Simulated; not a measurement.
# Br5Dy, r2SCAN: a self-consistent calculation at fixed positions

Program: an electronic-structure code (development build), plane waves with its own PAW datasets. The cell is a known structure type with other elements put in, at an estimated volume. It was generated, and needn't be a real material.

## Input

Lengths are in Å, energies in eV and positions fractional. Keys for the starting density, mixing and convergence are left out.

```yaml
crystal:
  lattice:
    - [6.503493, 0.0, 0.0]
    - [-3.251746, 5.632195, 0.0]
    - [0.0, 0.0, 5.328875]
  atoms:
    - { symbol: Br, position: [0.3333, 0.6667, 0.0] }
    - { symbol: Br, position: [0.6666, 0.3333, 0.0] }
    - { symbol: Dy, position: [0.0, 0.0, 0.0] }
    - { symbol: Br, position: [0.5, 0.0, 0.5] }
    - { symbol: Br, position: [0.5, 0.5, 0.5] }
    - { symbol: Br, position: [0.0, 0.5, 0.5] }
kpoints:
  mp_grid: { grid: [3, 3, 4], shift: [0.0, 0.0, 0.0] }
magnetization:
  spin_polarized: false
scf:
  occupations: { method: fermi_dirac }
hamiltonian:
  pseudopotentials: { kind: paw }
  xc: r2scan
basis:
  ecutwfc: 500
```

## Result

- Free energy: -24579.2029 eV per cell, -4096.5338 eV per atom (its zero depends on the PAW datasets)
- Energy extrapolated to zero smearing: -24578.9086 eV per cell
- Valence electrons: 55
- k-points at the start of the run: 19 (the crystal's symmetry wasn't imposed)
- Spin: not polarised

Electrons near each atom are the smooth valence density's integral over a sphere (radii in Å: Br 1.40, Dy 1.40). The spheres may overlap, only waves up to 11 Å⁻¹ are summed, and the values aren't ionic charges.

| Atom | Electrons |
|---|---|
| Br 1 | 5.96 |
| Br 2 | 5.96 |
| Dy 3 | 17.54 |
| Br 4 | 5.90 |
| Br 5 | 5.90 |
| Br 6 | 5.90 |

Long-wave Fourier components of the smooth valence density, as its integral over the cell times exp(-iG·r), in electrons:

| h k l | d, Å | Re | Im |
|---|---|---|---|
| 0 1 0 | 5.632 | 5.52 | 0.00 |
| 1 0 0 | 5.632 | 5.51 | 0.00 |
| 1 -1 0 | 5.632 | 5.51 | 0.00 |
| 0 0 1 | 5.329 | 11.2 | 0.00 |
| 0 1 1 | 3.871 | 14.5 | 0.00 |
| 0 1 -1 | 3.871 | 14.5 | 0.00 |
| 1 0 1 | 3.871 | 14.5 | 0.00 |
| 1 0 -1 | 3.871 | 14.5 | 0.00 |
| 1 -1 1 | 3.871 | 14.5 | 0.00 |
| 1 -1 -1 | 3.871 | 14.5 | 0.00 |
| 1 1 0 | 3.252 | 16.3 | 0.00 |
| 1 -2 0 | 3.252 | 16.3 | 0.00 |
| 2 -1 0 | 3.252 | 16.3 | 0.00 |
| 0 2 0 | 2.816 | 17.1 | 0.00 |

This state isn't known to be the ground state.
